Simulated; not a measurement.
# SbPd3Si, a composed functional: a self-consistent calculation at fixed positions

Program: an electronic-structure code (development build), plane waves with its own PAW datasets. The cell is a known structure type with other elements put in, then strained and with its atoms displaced. It was generated, and needn't be a real material.

## Input

Lengths are in Å, energies in eV and positions fractional. Keys for the starting density, mixing and convergence are left out.

```yaml
crystal:
  lattice:
    - [4.255907, -0.009072, 0.010296]
    - [-0.009072, 4.255483, -0.028765]
    - [0.010296, -0.028765, 4.281062]
  atoms:
    - { symbol: Sb, position: [0.986225, 0.004496, 0.009686] }
    - { symbol: Pd, position: [0.995552, 0.505475, 0.506548], spin: 1.0 }
    - { symbol: Pd, position: [0.499058, 0.014825, 0.499767], spin: 1.0 }
    - { symbol: Pd, position: [0.493382, 0.509083, 0.994184], spin: 1.0 }
    - { symbol: Si, position: [0.486497, 0.49744, 0.50662] }
kpoints:
  mp_grid: { grid: [3, 3, 3], shift: [0, 0, 0] }
magnetization:
  spin_polarized: true
scf:
  occupations: { method: gaussian, width: 0.145 }
hamiltonian:
  pseudopotentials: { kind: paw }
  xc:
    exchange: pbe
    correlation: pbe
    exx: { coeff: 0.157, omega: 0.268 }
basis:
  ecutwfc: 420
```

## Result

The hybrid ran on the mesh above. Its free energy and density were then corrected to a 4×4×4 mesh, by adding the change that a PBE run showed between the two meshes.

- Free energy: -28045.9142 eV per cell, -5609.1828 eV per atom (its zero depends on the PAW datasets)
- Valence electrons: 73
- k-points at the start of the run: 14
- Spin: collinear, with every site's spin moment under 0.01 μB

Electrons near each atom are the smooth valence density's integral over a sphere (radii in Å: Sb 1.40, Pd 1.40, Si 1.40). The spheres may overlap, only waves up to 11 Å⁻¹ are summed, and the values aren't ionic charges.

| Atom | Electrons |
|---|---|
| Sb 1 | 13.01 |
| Pd 2 | 17.78 |
| Pd 3 | 17.79 |
| Pd 4 | 17.77 |
| Si 5 | 5.81 |

Long-wave Fourier components of the smooth valence density, as its integral over the cell times exp(-iG·r), in electrons:

| h k l | d, Å | Re | Im |
|---|---|---|---|
| 0 0 1 | 4.281 | -5.37 | 0.52 |
| 1 0 0 | 4.256 | -5.36 | 0.49 |
| 0 1 0 | 4.255 | -5.37 | -0.39 |
| 0 1 -1 | 3.038 | -1.65 | 2.69 |
| 1 0 1 | 3.025 | -1.73 | -0.41 |
| 1 -1 0 | 3.015 | -1.80 | 0.34 |
| 1 0 -1 | 3.011 | -1.84 | 0.65 |
| 1 1 0 | 3.003 | -1.75 | 1.57 |
| 0 1 1 | 2.998 | -1.79 | -0.38 |
| 1 -1 1 | 2.480 | 36.1 | 2.92 |
| 1 1 -1 | 2.465 | 35.9 | -0.30 |
| 1 1 1 | 2.451 | 35.7 | -1.15 |
| 1 -1 -1 | 2.450 | 35.5 | 3.74 |
| 0 0 2 | 2.140 | 30.9 | -0.82 |

This state isn't known to be the ground state.
